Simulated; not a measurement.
# HfF5Rb2, r2SCAN: a self-consistent calculation at fixed positions

Program: an electronic-structure code (development build), plane waves with its own PAW datasets. The cell is a crystal's, with a point defect. It was generated, and needn't be a real material.

## Input

Lengths are in Å, energies in eV and positions fractional. Keys for the starting density, mixing and convergence are left out.

```yaml
crystal:
  lattice:
    - [6.107687, 0.070593, 0.024422]
    - [-2.992708, 5.366985, -0.071384]
    - [0.019171, -0.053634, 4.79091]
  atoms:
    - { symbol: Hf, position: [0.999336, 0.011051, 0.949009] }
    - { symbol: F, position: [0.213309, 0.848399, 0.183422] }
    - { symbol: F, position: [0.620798, 0.765568, 0.246907] }
    - { symbol: F, position: [0.857837, 0.211971, 0.872277] }
    - { symbol: F, position: [0.402835, 0.204915, 0.824434] }
    - { symbol: F, position: [0.757502, 0.655769, 0.826861] }
    - { symbol: Rb, position: [0.342707, 0.683935, 0.702457] }
    - { symbol: Rb, position: [0.662149, 0.397757, 0.306468] }
kpoints:
  mp_grid: { grid: [4, 4, 4], shift: [0.5, 0.0, 0.0] }
magnetization:
  spin_polarized: false
scf:
  occupations: { method: fermi_dirac }
  lower_state_search: "off"
hamiltonian:
  pseudopotentials: { kind: paw }
  xc: r2scan
basis:
  ecutwfc: 500
```

## Result

- Free energy: -26347.1483 eV per cell, -3293.3935 eV per atom (its zero depends on the PAW datasets)
- Energy extrapolated to zero smearing: -26347.1145 eV per cell
- Valence electrons: 79
- k-points at the start of the run: 32
- Spin: not polarised

Electrons near each atom are the smooth valence density's integral over a sphere (radii in Å: Hf 1.40, F 0.96, Rb 1.40). The spheres may overlap, only waves up to 11 Å⁻¹ are summed, and the values aren't ionic charges.

| Atom | Electrons |
|---|---|
| Hf 1 | 24.03 |
| F 2 | 6.70 |
| F 3 | 6.71 |
| F 4 | 6.80 |
| F 5 | 6.69 |
| F 6 | 6.75 |
| Rb 7 | 7.48 |
| Rb 8 | 7.52 |

Long-wave Fourier components of the smooth valence density, as its integral over the cell times exp(-iG·r), in electrons:

| h k l | d, Å | Re | Im |
|---|---|---|---|
| 0 1 0 | 5.400 | 18.2 | 5.44 |
| 1 0 0 | 5.369 | 10.5 | 6.28 |
| 1 -1 0 | 5.264 | 20.8 | -4.21 |
| 0 0 1 | 4.790 | 29.3 | 10.4 |
| 0 1 -1 | 3.624 | 13.2 | -7.33 |
| 1 0 -1 | 3.581 | 19.3 | -5.54 |
| 1 -1 1 | 3.575 | 14.1 | 6.25 |
| 1 0 1 | 3.568 | 22.1 | 9.41 |
| 0 1 1 | 3.544 | 30.0 | -0.20 |
| 1 -1 -1 | 3.511 | 21.4 | -7.92 |
| 1 1 0 | 3.133 | 23.1 | -11.2 |
| 1 -2 0 | 3.071 | 19.0 | 0.10 |
| 2 -1 0 | 3.053 | 8.58 | 12.8 |
| 0 2 0 | 2.700 | -3.18 | -5.63 |

This state isn't known to be the ground state.
